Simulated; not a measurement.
# Se8Lu4Co4, a composed functional: a self-consistent calculation at fixed positions

Program: an electronic-structure code (development build), plane waves with its own PAW datasets. The cell is a known structure type with other elements put in, then strained and with its atoms displaced. It was generated, and needn't be a real material.

## Input

Lengths are in Å, energies in eV and positions fractional. Keys for the starting density, mixing and convergence are left out.

```yaml
crystal:
  lattice:
    - [13.617857, 0.056661, -0.319757]
    - [0.016849, 4.042006, 0.058504]
    - [-0.15177, 0.093384, 6.469412]
  atoms:
    - { symbol: Se, position: [0.4666, 0.303295, 0.745912] }
    - { symbol: Se, position: [0.042489, 0.743051, 0.272469] }
    - { symbol: Se, position: [0.95582, 0.280634, 0.706372] }
    - { symbol: Se, position: [0.547902, 0.722521, 0.204962] }
    - { symbol: Se, position: [0.299988, 0.22054, 0.193475] }
    - { symbol: Se, position: [0.205635, 0.747, 0.722545] }
    - { symbol: Se, position: [0.786149, 0.227982, 0.264806] }
    - { symbol: Se, position: [0.707611, 0.768873, 0.756587] }
    - { symbol: Lu, position: [0.145152, 0.254664, 0.504587] }
    - { symbol: Lu, position: [0.373884, 0.79797, 0.977384] }
    - { symbol: Lu, position: [0.639389, 0.279628, 0.015404] }
    - { symbol: Lu, position: [0.860825, 0.760333, 0.48283] }
    - { symbol: Co, position: [0.460183, 0.221611, 0.370231] }
    - { symbol: Co, position: [0.054749, 0.716789, 0.901808] }
    - { symbol: Co, position: [0.943288, 0.230265, 0.105509] }
    - { symbol: Co, position: [0.561519, 0.770172, 0.595755] }
kpoints:
  mp_grid: { grid: [2, 5, 3], shift: [0.5, 0.5, 0.0] }
magnetization:
  spin_polarized: false
scf:
  occupations: { method: fermi_dirac }
  lower_state_search: "off"
hamiltonian:
  pseudopotentials: { kind: paw }
  xc:
    exchange: { pbe: { weight: 1.0, kappa: 0.917, mu: 0.2189 } }
    correlation: { pbe: { weight: 1.0, beta: 0.0765 } }
basis:
  ecutwfc: 420
```

## Result

- Free energy: -123170.5656 eV per cell, -7698.1604 eV per atom (its zero depends on the PAW datasets)
- Energy extrapolated to zero smearing: -123170.1008 eV per cell
- Valence electrons: 296
- k-points at the start of the run: 15
- Spin: not polarised

Electrons near each atom are the smooth valence density's integral over a sphere (radii in Å: Se 1.40, Lu 1.40, Co 1.39). The spheres may overlap, only waves up to 11 Å⁻¹ are summed, and the values aren't ionic charges.

| Atom | Electrons |
|---|---|
| Se 1 | 15.16 |
| Se 2 | 15.17 |
| Se 3 | 15.14 |
| Se 4 | 15.27 |
| Se 5 | 15.22 |
| Se 6 | 15.33 |
| Se 7 | 15.38 |
| Se 8 | 15.26 |
| Lu 9 | 22.93 |
| Lu 10 | 22.98 |
| Lu 11 | 23.03 |
| Lu 12 | 22.96 |
| Co 13 | 16.45 |
| Co 14 | 16.36 |
| Co 15 | 16.31 |
| Co 16 | 16.58 |

Long-wave Fourier components of the smooth valence density, as its integral over the cell times exp(-iG·r), in electrons:

| h k l | d, Å | Re | Im |
|---|---|---|---|
| 1 0 0 | 13.606 | -3.68 | 5.11 |
| 2 0 0 | 6.803 | 35.7 | -4.64 |
| 0 0 1 | 6.462 | 0.86 | -2.97 |
| 1 0 -1 | 5.947 | -30.1 | -2.80 |
| 1 0 1 | 5.733 | -16.2 | -2.50 |
| 2 0 -1 | 4.800 | -19.1 | 6.15 |
| 2 0 1 | 4.579 | 23.3 | 0.93 |
| 3 0 0 | 4.535 | -4.71 | 1.68 |
| 0 1 0 | 4.041 | 2.06 | 0.32 |
| 1 1 0 | 3.883 | -4.49 | -1.65 |
| 1 -1 0 | 3.864 | -3.49 | -4.32 |
| 3 0 -1 | 3.797 | 87.2 | -7.35 |
| 3 0 1 | 3.633 | 87.6 | -5.48 |
| 2 1 0 | 3.488 | -0.30 | 15.4 |

This state isn't known to be the ground state.
